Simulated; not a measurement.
# Se8Al4Li4, PBE: a self-consistent calculation at fixed positions

Program: an electronic-structure code (development build), plane waves with its own PAW datasets. The cell is a slab in vacuum. It was generated, and needn't be a real material.

## Input

Lengths are in Å, energies in eV and positions fractional. Keys for the starting density, mixing and convergence are left out.

```yaml
crystal:
  lattice:
    - [6.747401, 0.0, 0.0]
    - [-0.161011, -8.526217, 0.0]
    - [0.0, 0.0, 18.424757]
  atoms:
    - { symbol: Se, position: [0.591141, 0.069298, 0.29429] }
    - { symbol: Se, position: [0.105389, 0.856129, 0.255692] }
    - { symbol: Se, position: [0.122196, 0.601053, 0.064141] }
    - { symbol: Se, position: [0.594841, 0.380946, 0.116963] }
    - { symbol: Se, position: [0.105962, 0.147909, 0.063674] }
    - { symbol: Se, position: [0.595974, 0.845337, 0.136217] }
    - { symbol: Se, position: [0.555516, 0.6201, 0.317126] }
    - { symbol: Se, position: [0.075883, 0.356841, 0.242234] }
    - { symbol: Al, position: [0.941307, 0.114827, 0.310324] }
    - { symbol: Al, position: [0.432313, 0.859311, 0.254513] }
    - { symbol: Al, position: [0.472708, 0.638326, 0.066563] }
    - { symbol: Al, position: [0.983349, 0.364819, 0.118084] }
    - { symbol: Li, position: [0.97684, 0.5803, 0.308658] }
    - { symbol: Li, position: [0.492207, 0.349467, 0.247003] }
    - { symbol: Li, position: [0.522608, 0.10573, 0.059545] }
    - { symbol: Li, position: [0.960379, 0.862837, 0.1269] }
kpoints:
  mp_grid: { grid: [3, 2, 1], shift: [0.5, 0.5, 0.0] }
magnetization:
  spin_polarized: false
scf:
  occupations: { method: fermi_dirac }
  lower_state_search: "off"
hamiltonian:
  pseudopotentials: { kind: paw }
  xc: pbe
basis:
  ecutwfc: 420
```

## Result

- Free energy: -46732.0141 eV per cell, -2920.7509 eV per atom (its zero depends on the PAW datasets)
- Energy extrapolated to zero smearing: -46731.9079 eV per cell
- Valence electrons: 152
- k-points at the start of the run: 3
- Spin: not polarised

Electrons near each atom are the smooth valence density's integral over a sphere (radii in Å: Se 1.40, Al 1.40, Li 1.40). The spheres may overlap, only waves up to 11 Å⁻¹ are summed, and the values aren't ionic charges.

| Atom | Electrons |
|---|---|
| Se 1 | 15.20 |
| Se 2 | 15.14 |
| Se 3 | 15.08 |
| Se 4 | 15.01 |
| Se 5 | 15.04 |
| Se 6 | 15.15 |
| Se 7 | 14.94 |
| Se 8 | 15.10 |
| Al 9 | 1.80 |
| Al 10 | 2.54 |
| Al 11 | 2.01 |
| Al 12 | 2.24 |
| Li 13 | 2.56 |
| Li 14 | 2.62 |
| Li 15 | 2.42 |
| Li 16 | 2.64 |

Long-wave Fourier components of the smooth valence density, as its integral over the cell times exp(-iG·r), in electrons:

| h k l | d, Å | Re | Im |
|---|---|---|---|
| 0 0 1 | 18.425 | 47.9 | -114 |
| 0 0 2 | 9.212 | -38.3 | -38.7 |
| 0 1 0 | 8.526 | -3.03 | 2.86 |
| 0 1 1 | 7.738 | -0.02 | -6.36 |
| 0 1 -1 | 7.738 | -9.19 | -5.47 |
| 1 0 0 | 6.746 | -3.66 | -4.67 |
| 1 0 1 | 6.335 | 12.1 | -2.67 |
| 1 0 -1 | 6.335 | 9.30 | -17.9 |
| 0 1 2 | 6.258 | -13.1 | -2.23 |
| 0 1 -2 | 6.258 | -1.04 | -10.3 |
| 0 0 3 | 6.142 | 16.1 | -4.73 |
| 1 0 2 | 5.443 | 4.06 | -15.3 |
| 1 0 -2 | 5.443 | 14.2 | -0.27 |
| 1 -1 0 | 5.340 | -2.06 | 12.0 |

This state isn't known to be the ground state.
